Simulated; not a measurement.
# In2Pr2Ag4, PBE +U: a self-consistent calculation at fixed positions

Program: an electronic-structure code (development build), plane waves with its own PAW datasets. The cell matches entry 1509648 of the Crystallography Open Database, at 0.965 times its volume per atom.

## Input

Lengths are in Å, energies in eV and positions fractional. Keys for the starting density, mixing and convergence are left out.

```yaml
crystal:
  lattice:
    - [0.0, 6.99056322, 6.99056322]
    - [3.49528161, 0.0, 3.49528161]
    - [3.49528161, 3.49528161, 0.0]
  atoms:
    - { symbol: In, position: [0.0, 0.0, 0.0] }
    - { symbol: In, position: [0.5, 0.0, 0.0] }
    - { symbol: Pr, position: [0.25, 0.5, 0.5], spin: 2.0 }
    - { symbol: Pr, position: [0.75, 0.5, 0.5], spin: -2.0 }
    - { symbol: Ag, position: [0.125, 0.25, 0.25] }
    - { symbol: Ag, position: [0.625, 0.25, 0.25] }
    - { symbol: Ag, position: [0.375, 0.75, 0.75] }
    - { symbol: Ag, position: [0.875, 0.75, 0.75] }
kpoints:
  mp_grid: { grid: [3, 5, 5], shift: [0.0, 0.5, 0.5] }
magnetization:
  spin_polarized: true
scf:
  occupations: { method: fermi_dirac }
hamiltonian:
  pseudopotentials: { kind: paw }
  xc: pbe
  hubbard:
    projectors: all-electron-ortho-atomic
    sites: [{ species: Pr, l: f, u: 7.85, j: 0.86 }]
basis:
  ecutwfc: 420
```

## Result

- Free energy: -55429.0660 eV per cell, -6928.6332 eV per atom (its zero depends on the PAW datasets)
- Energy extrapolated to zero smearing: -55429.0194 eV per cell
- Valence electrons: 128
- k-points at the start of the run: 38 (the crystal's symmetry wasn't imposed)
- Spin: collinear
- Total spin moment of the cell: about 0.0 μB

Electrons near each atom are the smooth valence density's integral over a sphere (radii in Å: In 1.40, Pr 1.40, Ag 1.40). The spheres may overlap, only waves up to 11 Å⁻¹ are summed, and the values aren't ionic charges. The spin moments are the program's own, from other spheres that don't overlap.

| Atom | Electrons | Spin moment, μB |
|---|---|---|
| In 1 | 11.50 | 0.00 |
| In 2 | 11.50 | 0.00 |
| Pr 3 | 10.45 | 2.01 |
| Pr 4 | 10.45 | -2.01 |
| Ag 5 | 18.15 | 0.00 |
| Ag 6 | 18.15 | 0.00 |
| Ag 7 | 18.15 | 0.00 |
| Ag 8 | 18.15 | 0.00 |

Long-wave Fourier components of the smooth valence density, as its integral over the cell times exp(-iG·r), in electrons:

| h k l | d, Å | Re | Im |
|---|---|---|---|
| 0 0 1 | 4.036 | 3.15 | 0.00 |
| 0 1 0 | 4.036 | 3.15 | 0.00 |
| 2 0 0 | 4.036 | 3.16 | 0.00 |
| 2 1 1 | 4.036 | 3.16 | 0.00 |
| 0 1 1 | 3.495 | -25.2 | 0.00 |
| 2 0 1 | 3.495 | -25.2 | 0.00 |
| 2 1 0 | 3.495 | -25.2 | 0.00 |
| 2 1 2 | 2.471 | 63.1 | 0.00 |
| 2 -1 0 | 2.471 | 63.1 | 0.00 |
| 0 1 -1 | 2.471 | 63.1 | 0.00 |
| 2 0 -1 | 2.471 | 63.1 | 0.00 |
| 2 2 1 | 2.471 | 63.1 | 0.00 |
| 4 1 1 | 2.471 | 63.0 | 0.00 |
| 1 1 2 | 2.363 | 0.00 | -0.02 |

This state isn't known to be the ground state. An open f shell has many self-consistent states, and a run often ends in a higher one.
